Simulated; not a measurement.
# Si6Ce3C3, r2SCAN: a self-consistent calculation at fixed positions

Program: an electronic-structure code (development build), plane waves with its own PAW datasets. The cell is a known structure type with other elements put in, then strained and with its atoms displaced. It was generated, and needn't be a real material.

## Input

Lengths are in Å, energies in eV and positions fractional. Keys for the starting density, mixing and convergence are left out.

```yaml
crystal:
  lattice:
    - [3.595314, 2.116084, 4.102336]
    - [-3.6207, 2.179789, 4.092298]
    - [0.042476, -4.259939, 4.079037]
  atoms:
    - { symbol: Si, position: [0.782149, 0.221899, 0.500288] }
    - { symbol: Si, position: [0.489526, 0.773638, 0.232452] }
    - { symbol: Si, position: [0.222108, 0.498898, 0.774672] }
    - { symbol: Si, position: [0.217804, 0.793249, 0.490154] }
    - { symbol: Si, position: [0.50092, 0.220263, 0.77435] }
    - { symbol: Si, position: [0.776493, 0.496626, 0.227443] }
    - { symbol: Ce, position: [0.993666, 0.997688, 0.002471] }
    - { symbol: C, position: [0.008752, 0.007733, 0.499781] }
    - { symbol: C, position: [0.504534, 0.000555, 0.989768] }
    - { symbol: C, position: [0.005291, 0.496001, 0.00294] }
    - { symbol: Ce, position: [0.314901, 0.316622, 0.308701] }
    - { symbol: Ce, position: [0.683864, 0.672011, 0.682883] }
kpoints:
  mp_grid: { grid: [3, 3, 3], shift: [0.0, 0.0, 0.0] }
magnetization:
  spin_polarized: false
scf:
  occupations: { method: methfessel_paxton, width: 0.2803 }
  lower_state_search: standard
hamiltonian:
  pseudopotentials: { kind: paw }
  xc: r2scan
basis:
  ecutwfc: 500
```

## Result

- Free energy: -24354.3174 eV per cell, -2029.5264 eV per atom (its zero depends on the PAW datasets)
- Energy extrapolated to zero smearing: -24354.3619 eV per cell
- Valence electrons: 72
- k-points at the start of the run: 14
- Spin: not polarised

Electrons near each atom are the smooth valence density's integral over a sphere (radii in Å: Si 1.40, Ce 1.40, C 1.06). The spheres may overlap, only waves up to 11 Å⁻¹ are summed, and the values aren't ionic charges.

| Atom | Electrons |
|---|---|
| Si 1 | 5.02 |
| Si 2 | 4.75 |
| Si 3 | 4.82 |
| Si 4 | 5.16 |
| Si 5 | 4.96 |
| Si 6 | 4.85 |
| Ce 7 | 9.23 |
| C 8 | 4.48 |
| C 9 | 4.23 |
| C 10 | 4.30 |
| Ce 11 | 9.38 |
| Ce 12 | 9.39 |

Long-wave Fourier components of the smooth valence density, as its integral over the cell times exp(-iG·r), in electrons:

| h k l | d, Å | Re | Im |
|---|---|---|---|
| 0 0 1 | 5.666 | 1.28 | -0.36 |
| 0 1 0 | 5.630 | 0.97 | -0.56 |
| 1 0 0 | 5.575 | 1.55 | -0.05 |
| 1 1 0 | 4.445 | -2.16 | -0.46 |
| 1 0 1 | 4.407 | -3.32 | -0.30 |
| 0 1 1 | 4.364 | -2.58 | -0.28 |
| 1 1 1 | 4.091 | -1.82 | 1.37 |
| 0 1 -1 | 3.704 | 10.6 | 0.03 |
| 1 0 -1 | 3.648 | 11.0 | 0.43 |
| 1 -1 0 | 3.608 | 10.6 | -0.17 |
| 1 1 -1 | 3.104 | -5.04 | 1.27 |
| 1 -1 1 | 3.067 | -4.17 | 0.40 |
| 1 -1 -1 | 3.020 | -4.82 | 0.72 |
| 0 0 2 | 2.833 | 3.67 | 0.07 |

This state isn't known to be the ground state.
